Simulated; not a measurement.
# Cd2Se4O10, BLYP: a self-consistent calculation at fixed positions

Program: an electronic-structure code (development build), plane waves with its own PAW datasets. The cell is a known structure type with other elements put in, at an estimated volume, with no exact symmetry. It was generated, and needn't be a real material.

## Input

Lengths are in Å, energies in eV and positions fractional. Keys for the starting density, mixing and convergence are left out.

```yaml
crystal:
  lattice:
    - [3.78750061, 5.6650581, -0.18093103]
    - [4.3054374, -6.0322212, -0.37877778]
    - [3.34469702, -0.22683342, -5.71342291]
  atoms:
    - { symbol: Cd, position: [0.61171, 0.437732, 0.745688] }
    - { symbol: Cd, position: [0.408262, 0.596028, 0.25268] }
    - { symbol: Se, position: [0.291172, 0.004782, 0.399065] }
    - { symbol: Se, position: [0.996374, 0.722741, 0.097546] }
    - { symbol: Se, position: [0.720243, 0.987863, 0.610885] }
    - { symbol: Se, position: [0.017221, 0.300746, 0.861295] }
    - { symbol: O, position: [0.476317, 0.926685, 0.257592] }
    - { symbol: O, position: [0.076559, 0.529856, 0.23128] }
    - { symbol: O, position: [0.525737, 0.104695, 0.711021] }
    - { symbol: O, position: [0.923745, 0.484076, 0.749539] }
    - { symbol: O, position: [0.433401, 0.295092, 0.182953] }
    - { symbol: O, position: [0.745113, 0.602384, 0.312989] }
    - { symbol: O, position: [0.599561, 0.720853, 0.839946] }
    - { symbol: O, position: [0.255394, 0.394319, 0.675735] }
    - { symbol: O, position: [0.063399, 0.897159, 0.260921] }
    - { symbol: O, position: [0.898654, 0.079607, 0.74864] }
kpoints:
  mp_grid: { grid: [3, 3, 4], shift: [0.0, 0.5, 0.0] }
magnetization:
  spin_polarized: false
scf:
  occupations: { method: fermi_dirac, width: 0.0283 }
  lower_state_search: "off"
hamiltonian:
  pseudopotentials: { kind: paw }
  xc: blyp
basis:
  ecutwfc: 420
```

## Result

- Free energy: -44138.9783 eV per cell, -2758.6861 eV per atom (its zero depends on the PAW datasets)
- Energy extrapolated to zero smearing: -44138.9783 eV per cell
- Valence electrons: 164
- k-points at the start of the run: 19
- Spin: not polarised

Electrons near each atom are the smooth valence density's integral over a sphere (radii in Å: Cd 1.40, Se 1.40, O 0.95). The spheres may overlap, only waves up to 11 Å⁻¹ are summed, and the values aren't ionic charges.

| Atom | Electrons |
|---|---|
| Cd 1 | 18.57 |
| Cd 2 | 18.55 |
| Se 3 | 15.63 |
| Se 4 | 16.59 |
| Se 5 | 15.90 |
| Se 6 | 17.16 |
| O 7 | 5.64 |
| O 8 | 5.69 |
| O 9 | 5.51 |
| O 10 | 5.76 |
| O 11 | 5.63 |
| O 12 | 5.92 |
| O 13 | 5.73 |
| O 14 | 6.12 |
| O 15 | 5.56 |
| O 16 | 5.68 |

Long-wave Fourier components of the smooth valence density, as its integral over the cell times exp(-iG·r), in electrons:

| h k l | d, Å | Re | Im |
|---|---|---|---|
| 0 1 0 | 5.963 | -13.3 | 4.67 |
| 1 -1 0 | 5.830 | 4.07 | -1.02 |
| 0 1 1 | 5.763 | 18.1 | 1.27 |
| 1 0 0 | 5.657 | -8.03 | 3.05 |
| 0 0 1 | 5.468 | -3.06 | 2.47 |
| 1 0 1 | 5.362 | -19.9 | 4.87 |
| 1 -1 -1 | 4.038 | 19.3 | -2.04 |
| 1 1 1 | 4.036 | 6.90 | -1.83 |
| 1 -1 1 | 3.940 | -17.0 | 0.65 |
| 0 2 1 | 3.471 | -61.4 | 4.99 |
| 1 -2 0 | 3.454 | -22.5 | -1.73 |
| 1 -2 -1 | 3.444 | 25.1 | 2.92 |
| 1 1 0 | 3.346 | 1.37 | -0.60 |
| 0 1 -1 | 3.279 | -56.0 | 5.24 |

This state isn't known to be the ground state.
